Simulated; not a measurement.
# Yb2Si2O7, PBE: a self-consistent calculation at fixed positions

Program: an electronic-structure code (development build), plane waves with its own PAW datasets. The cell is strained, with displaced atoms. It was generated, and needn't be a real material.

## Input

Lengths are in Å, energies in eV and positions fractional. Keys for the starting density, mixing and convergence are left out.

```yaml
crystal:
  lattice:
    - [3.397586, 4.45447, 0.087396]
    - [3.483195, -4.520082, -0.05716]
    - [0.978437, -0.08442, -4.651792]
  atoms:
    - { symbol: Yb, position: [0.298909, 0.729454, 0.05434] }
    - { symbol: Yb, position: [0.707128, 0.316335, 0.005261] }
    - { symbol: Si, position: [0.193952, 0.174058, 0.609231] }
    - { symbol: Si, position: [0.779117, 0.791204, 0.388626] }
    - { symbol: O, position: [0.971025, 0.975665, 0.492348] }
    - { symbol: O, position: [0.392227, 0.380984, 0.283527] }
    - { symbol: O, position: [0.598456, 0.592655, 0.690285] }
    - { symbol: O, position: [0.39472, 0.124485, 0.786278] }
    - { symbol: O, position: [0.937008, 0.658375, 0.188194] }
    - { symbol: O, position: [0.615938, 0.897745, 0.228165] }
    - { symbol: O, position: [0.070582, 0.368848, 0.772276] }
kpoints:
  mp_grid: { grid: [4, 4, 4], shift: [0.5, 0.0, 0.0] }
magnetization:
  spin_polarized: false
scf:
  occupations: { method: fermi_dirac }
  lower_state_search: "off"
hamiltonian:
  pseudopotentials: { kind: paw }
  xc: pbe
basis:
  ecutwfc: 420
```

## Result

- Free energy: -32844.3486 eV per cell, -2985.8499 eV per atom (its zero depends on the PAW datasets)
- Energy extrapolated to zero smearing: -32844.0702 eV per cell
- Valence electrons: 98
- k-points at the start of the run: 32
- Spin: not polarised

Electrons near each atom are the smooth valence density's integral over a sphere (radii in Å: Yb 1.40, Si 1.40, O 0.95). The spheres may overlap, only waves up to 11 Å⁻¹ are summed, and the values aren't ionic charges.

| Atom | Electrons |
|---|---|
| Yb 1 | 22.26 |
| Yb 2 | 22.12 |
| Si 3 | 6.59 |
| Si 4 | 8.67 |
| O 5 | 6.07 |
| O 6 | 5.68 |
| O 7 | 5.72 |
| O 8 | 5.92 |
| O 9 | 5.92 |
| O 10 | 6.06 |
| O 11 | 5.77 |

Long-wave Fourier components of the smooth valence density, as its integral over the cell times exp(-iG·r), in electrons:

| h k l | d, Å | Re | Im |
|---|---|---|---|
| 0 1 0 | 5.420 | -11.1 | 1.92 |
| 1 0 0 | 5.357 | -12.3 | 1.17 |
| 0 0 1 | 4.654 | 31.6 | -7.54 |
| 1 -1 0 | 4.485 | -17.0 | -4.81 |
| 0 1 1 | 3.897 | 2.46 | -0.84 |
| 1 0 1 | 3.787 | -11.2 | 1.95 |
| 1 1 0 | 3.370 | 21.0 | -2.15 |
| 1 0 -1 | 3.292 | -12.3 | -1.92 |
| 1 -1 -1 | 3.283 | -40.5 | -10.5 |
| 0 1 -1 | 3.252 | -26.5 | 0.68 |
| 1 -1 1 | 3.179 | -34.9 | -0.68 |
| 1 1 1 | 3.035 | 36.1 | -10.7 |
| 1 -2 0 | 2.745 | 19.7 | 6.11 |
| 2 -1 0 | 2.721 | 17.7 | 3.51 |

This state isn't known to be the ground state.
